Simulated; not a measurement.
# NbKO3, HSE06: a self-consistent calculation at fixed positions

Program: an electronic-structure code (development build), plane waves with its own PAW datasets. The cell is strained, with displaced atoms. It was generated, and needn't be a real material.

## Input

Lengths are in Å, energies in eV and positions fractional. Keys for the starting density, mixing and convergence are left out.

```yaml
crystal:
  lattice:
    - [-3.002205, -0.042034, 2.894002]
    - [0.0478, -3.829482, 0.10597]
    - [2.972113, -0.110609, 2.864031]
  atoms:
    - { symbol: Nb, position: [0.007061, 0.994313, 0.004737], spin: 1.0 }
    - { symbol: K, position: [0.518469, 0.505784, 0.509318], spin: 0.0 }
    - { symbol: O, position: [0.028711, 0.490933, 0.022445], spin: 0.0 }
    - { symbol: O, position: [0.031679, 0.987921, 0.530841], spin: 0.0 }
    - { symbol: O, position: [0.539192, 0.00555, 0.020119], spin: 0.0 }
kpoints:
  mp_grid: { grid: [3, 3, 3], shift: [0, 0, 0] }
magnetization:
  spin_polarized: true
scf:
  occupations: { method: fermi_dirac }
hamiltonian:
  pseudopotentials: { kind: paw }
  xc: hse06
basis:
  ecutwfc: 420
```

## Result

The hybrid ran on the mesh above. Its free energy and density were then corrected to a 4×5×5 mesh, by adding the change that a PBE run showed between the two meshes.

- Free energy: -7799.5250 eV per cell, -1559.9050 eV per atom (its zero depends on the PAW datasets)
- Valence electrons: 40
- k-points at the start of the run: 14
- Spin: collinear, with every site's spin moment under 0.01 μB

Electrons near each atom are the smooth valence density's integral over a sphere (radii in Å: Nb 1.40, K 1.40, O 0.95). The spheres may overlap, only waves up to 11 Å⁻¹ are summed, and the values aren't ionic charges.

| Atom | Electrons |
|---|---|
| Nb 1 | 11.86 |
| K 2 | 7.91 |
| O 3 | 5.86 |
| O 4 | 5.74 |
| O 5 | 5.73 |

Long-wave Fourier components of the smooth valence density, as the integral over the cell of the density times exp(-iG·r), in electrons:

| h k l | d, Å | Re | Im |
|---|---|---|---|
| 1 0 0 | 4.166 | 7.48 | -0.30 |
| 0 0 1 | 4.120 | 7.44 | -0.24 |
| 0 1 0 | 3.825 | 7.14 | 0.42 |
| 1 0 -1 | 2.986 | 7.00 | 0.01 |
| 0 1 1 | 2.884 | 6.64 | -0.21 |
| 1 0 1 | 2.876 | 7.03 | 0.66 |
| 1 1 0 | 2.849 | 6.70 | 0.47 |
| 1 -1 0 | 2.787 | 6.44 | -0.06 |
| 0 1 -1 | 2.728 | 6.44 | -1.13 |
| 1 -1 -1 | 2.382 | -10.2 | 0.83 |
| 1 1 1 | 2.361 | -9.45 | 4.28 |
| 1 1 -1 | 2.326 | -9.94 | 0.70 |
| 1 -1 1 | 2.241 | -8.74 | 4.09 |
| 2 0 0 | 2.083 | 15.9 | -5.04 |

This state isn't known to be the ground state.
